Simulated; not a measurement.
# Ca4C6Li2H2, a composed functional: a self-consistent calculation at fixed positions

Program: an electronic-structure code (development build), plane waves with its own PAW datasets. The cell matches entry 4103659 of the Crystallography Open Database, at 1.030 times its volume per atom.

## Input

Lengths are in Å, energies in eV and positions fractional. Keys for the starting density, mixing and convergence are left out.

```yaml
crystal:
  lattice:
    - [6.891491, 0.0, 0.0]
    - [0.0, 6.891491, 0.0]
    - [0.0, 0.0, 3.789128]
  atoms:
    - { symbol: Ca, position: [0.18142, 0.68142, 0.5] }
    - { symbol: Ca, position: [0.31858, 0.18142, 0.5] }
    - { symbol: Ca, position: [0.81858, 0.31858, 0.5] }
    - { symbol: Ca, position: [0.68142, 0.81858, 0.5] }
    - { symbol: C, position: [0.63735, 0.13735, 0.0] }
    - { symbol: C, position: [0.86265, 0.63735, 0.0] }
    - { symbol: C, position: [0.36265, 0.86265, 0.0] }
    - { symbol: C, position: [0.13735, 0.36265, 0.0] }
    - { symbol: C, position: [0.0, 0.5, 0.0] }
    - { symbol: C, position: [0.5, 0.0, 0.0] }
    - { symbol: Li, position: [0.0, 0.0, 0.0] }
    - { symbol: Li, position: [0.5, 0.5, 0.0] }
    - { symbol: H, position: [0.0, 0.0, 0.5] }
    - { symbol: H, position: [0.5, 0.5, 0.5] }
kpoints:
  mp_grid: { grid: [3, 3, 5], shift: [0.0, 0.0, 0.5] }
magnetization:
  spin_polarized: false
scf:
  occupations: { method: methfessel_paxton, width: 0.1955 }
  lower_state_search: "off"
hamiltonian:
  pseudopotentials: { kind: paw }
  xc: { exchange: r2scan, correlation: pbe }
basis:
  ecutwfc: 500
```

## Result

- Free energy: -9245.2940 eV per cell, -660.3781 eV per atom (its zero depends on the PAW datasets)
- Energy extrapolated to zero smearing: -9245.2940 eV per cell
- Valence electrons: 72
- k-points at the start of the run: 9
- Spin: not polarised

Electrons near each atom are the smooth valence density's integral over a sphere (radii in Å: Ca 1.40, C 1.06, Li 1.40, H 0.66). The spheres may overlap, only waves up to 11 Å⁻¹ are summed, and the values aren't ionic charges.

| Atom | Electrons |
|---|---|
| Ca 1 | 8.49 |
| Ca 2 | 8.49 |
| Ca 3 | 8.49 |
| Ca 4 | 8.49 |
| C 5 | 4.13 |
| C 6 | 4.13 |
| C 7 | 4.13 |
| C 8 | 4.13 |
| C 9 | 4.68 |
| C 10 | 4.68 |
| Li 11 | 2.75 |
| Li 12 | 2.75 |
| H 13 | 0.67 |
| H 14 | 0.67 |

Long-wave Fourier components of the smooth valence density, as its integral over the cell times exp(-iG·r), in electrons:

| h k l | d, Å | Re | Im |
|---|---|---|---|
| 1 1 0 | 4.873 | -10.9 | 0.00 |
| 1 -1 0 | 4.873 | -10.9 | 0.00 |
| 0 0 1 | 3.789 | -6.42 | 0.00 |
| 0 2 0 | 3.446 | -7.40 | 0.00 |
| 2 0 0 | 3.446 | -7.40 | 0.00 |
| 1 2 0 | 3.082 | -8.13 | 0.00 |
| 1 -2 0 | 3.082 | 8.13 | 0.00 |
| 2 1 0 | 3.082 | 8.13 | 0.00 |
| 2 -1 0 | 3.082 | -8.13 | 0.00 |
| 1 1 1 | 2.991 | -2.56 | 0.00 |
| 1 1 -1 | 2.991 | -2.56 | 0.00 |
| 1 -1 1 | 2.991 | -2.56 | 0.00 |
| 1 -1 -1 | 2.991 | -2.56 | 0.00 |
| 0 2 1 | 2.549 | 17.0 | 0.00 |

This state isn't known to be the ground state.
